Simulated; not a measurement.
# NaBr6YCs2, a composed functional: a self-consistent calculation at fixed positions

Program: an electronic-structure code (development build), plane waves with its own PAW datasets. The cell is strained, with displaced atoms. It was generated, and needn't be a real material.

## Input

Lengths are in Å, energies in eV and positions fractional. Keys for the starting density, mixing and convergence are left out.

```yaml
crystal:
  lattice:
    - [0.004851, 5.872028, 5.825196]
    - [5.818226, 0.033931, 5.796116]
    - [5.860651, 5.885373, -0.008494]
  atoms:
    - { symbol: Na, position: [0.498804, 0.500688, 0.498656] }
    - { symbol: Br, position: [0.749044, 0.253253, 0.245753] }
    - { symbol: Br, position: [0.245924, 0.749748, 0.238539] }
    - { symbol: Br, position: [0.227542, 0.760341, 0.759343] }
    - { symbol: Br, position: [0.760518, 0.239344, 0.758894] }
    - { symbol: Br, position: [0.237362, 0.240416, 0.764965] }
    - { symbol: Br, position: [0.741352, 0.759783, 0.256868] }
    - { symbol: "Y", position: [0.990859, 0.004861, 0.005064] }
    - { symbol: Cs, position: [0.253102, 0.241038, 0.255364] }
    - { symbol: Cs, position: [0.744363, 0.759432, 0.752145] }
kpoints:
  mp_grid: { grid: [3, 3, 3], shift: [0.0, 0.0, 0.5] }
magnetization:
  spin_polarized: false
scf:
  occupations: { method: fermi_dirac }
  lower_state_search: "off"
hamiltonian:
  pseudopotentials: { kind: paw }
  xc: { exchange: r2scan, correlation: pbe }
basis:
  ecutwfc: 500
```

## Result

- Free energy: -33494.8382 eV per cell, -3349.4838 eV per atom (its zero depends on the PAW datasets)
- Energy extrapolated to zero smearing: -33494.8382 eV per cell
- Valence electrons: 80
- k-points at the start of the run: 14
- Spin: not polarised

Electrons near each atom are the smooth valence density's integral over a sphere (radii in Å: Na 1.40, Br 1.40, Y 1.40, Cs 1.40). The spheres may overlap, only waves up to 11 Å⁻¹ are summed, and the values aren't ionic charges.

| Atom | Electrons |
|---|---|
| Na 1 | 8.17 |
| Br 2 | 6.15 |
| Br 3 | 6.14 |
| Br 4 | 6.14 |
| Br 5 | 6.15 |
| Br 6 | 6.15 |
| Br 7 | 6.15 |
| Y 8 | 8.65 |
| Cs 9 | 6.68 |
| Cs 10 | 6.68 |

Long-wave Fourier components of the smooth valence density, as its integral over the cell times exp(-iG·r), in electrons:

| h k l | d, Å | Re | Im |
|---|---|---|---|
| 0 0 1 | 6.766 | 2.23 | -0.38 |
| 1 1 1 | 6.752 | 1.97 | -0.10 |
| 1 0 0 | 6.745 | 1.89 | 0.49 |
| 0 1 0 | 6.700 | 2.94 | -0.20 |
| 1 0 1 | 5.862 | 15.0 | 1.33 |
| 0 1 1 | 5.837 | 14.9 | 0.20 |
| 1 1 0 | 5.815 | 15.0 | -0.08 |
| 1 1 2 | 4.153 | 14.9 | -1.39 |
| 2 1 1 | 4.136 | 14.8 | 0.60 |
| 1 0 -1 | 4.133 | 14.9 | -1.39 |
| 0 1 -1 | 4.121 | 14.8 | -0.98 |
| 1 -1 0 | 4.119 | 14.8 | 0.83 |
| 1 2 1 | 4.106 | 14.7 | 0.41 |
| 2 1 2 | 3.540 | -2.48 | -0.09 |

This state isn't known to be the ground state.
